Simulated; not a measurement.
# Al4I2La4, PBE: a self-consistent calculation at fixed positions

Program: an electronic-structure code (development build), plane waves with its own PAW datasets. The cell matches entry 1535086 of the Crystallography Open Database, at 1.024 times its volume per atom.

## Input

Lengths are in Å, energies in eV and positions fractional. Keys for the starting density, mixing and convergence are left out.

```yaml
crystal:
  lattice:
    - [4.405906, 0.0, 0.0]
    - [-2.202953, 3.815627, 0.0]
    - [0.0, 0.0, 17.742344]
  atoms:
    - { symbol: Al, position: [0.6667, 0.3333, 0.006] }
    - { symbol: Al, position: [0.3334, 0.6667, 0.506] }
    - { symbol: Al, position: [0.6667, 0.3333, 0.494] }
    - { symbol: Al, position: [0.3333, 0.6666, 0.994] }
    - { symbol: I, position: [0.3333, 0.6667, 0.25] }
    - { symbol: I, position: [0.6666, 0.3333, 0.75] }
    - { symbol: La, position: [0.0, 0.0, 0.11982] }
    - { symbol: La, position: [0.0, 0.0, 0.61982] }
    - { symbol: La, position: [0.0, 0.0, 0.38018] }
    - { symbol: La, position: [0.0, 0.0, 0.88018] }
kpoints:
  mp_grid: { grid: [5, 5, 1], shift: [0.0, 0.0, 0.5] }
magnetization:
  spin_polarized: false
scf:
  occupations: { method: methfessel_paxton, width: 0.0215 }
  lower_state_search: "off"
hamiltonian:
  pseudopotentials: { kind: paw }
  xc: pbe
total_charge: 1
basis:
  ecutwfc: 420
```

## Result

- Free energy: -42193.6118 eV per cell, -4219.3612 eV per atom (its zero depends on the PAW datasets)
- Energy extrapolated to zero smearing: -42193.6118 eV per cell
- Valence electrons: 89
- k-points at the start of the run: 13
- Spin: not polarised

Electrons near each atom are the smooth valence density's integral over a sphere (radii in Å: Al 1.40, I 1.40, La 1.40). The spheres may overlap, only waves up to 11 Å⁻¹ are summed, and the values aren't ionic charges.

| Atom | Electrons |
|---|---|
| Al 1 | 2.18 |
| Al 2 | 2.18 |
| Al 3 | 2.18 |
| Al 4 | 2.18 |
| I 5 | 15.11 |
| I 6 | 15.11 |
| La 7 | 8.14 |
| La 8 | 8.14 |
| La 9 | 8.14 |
| La 10 | 8.14 |

Long-wave Fourier components of the smooth valence density, as its integral over the cell times exp(-iG·r), in electrons:

| h k l | d, Å | Re | Im |
|---|---|---|---|
| 0 0 2 | 8.871 | -18.8 | 0.00 |
| 0 0 4 | 4.436 | 5.89 | 0.00 |
| 0 1 0 | 3.816 | 7.96 | 0.00 |
| 1 0 0 | 3.816 | 7.96 | 0.00 |
| 1 -1 0 | 3.816 | 7.96 | 0.00 |
| 0 1 1 | 3.730 | 20.4 | 0.00 |
| 0 1 -1 | 3.730 | -20.4 | 0.00 |
| 1 0 1 | 3.730 | -20.4 | -0.01 |
| 1 0 -1 | 3.730 | 20.4 | 0.01 |
| 1 -1 1 | 3.730 | 20.4 | 0.01 |
| 1 -1 -1 | 3.730 | -20.4 | -0.01 |
| 0 1 2 | 3.505 | 10.9 | 0.00 |
| 0 1 -2 | 3.505 | 10.9 | 0.00 |
| 1 0 2 | 3.505 | 10.9 | 0.00 |

This state isn't known to be the ground state.
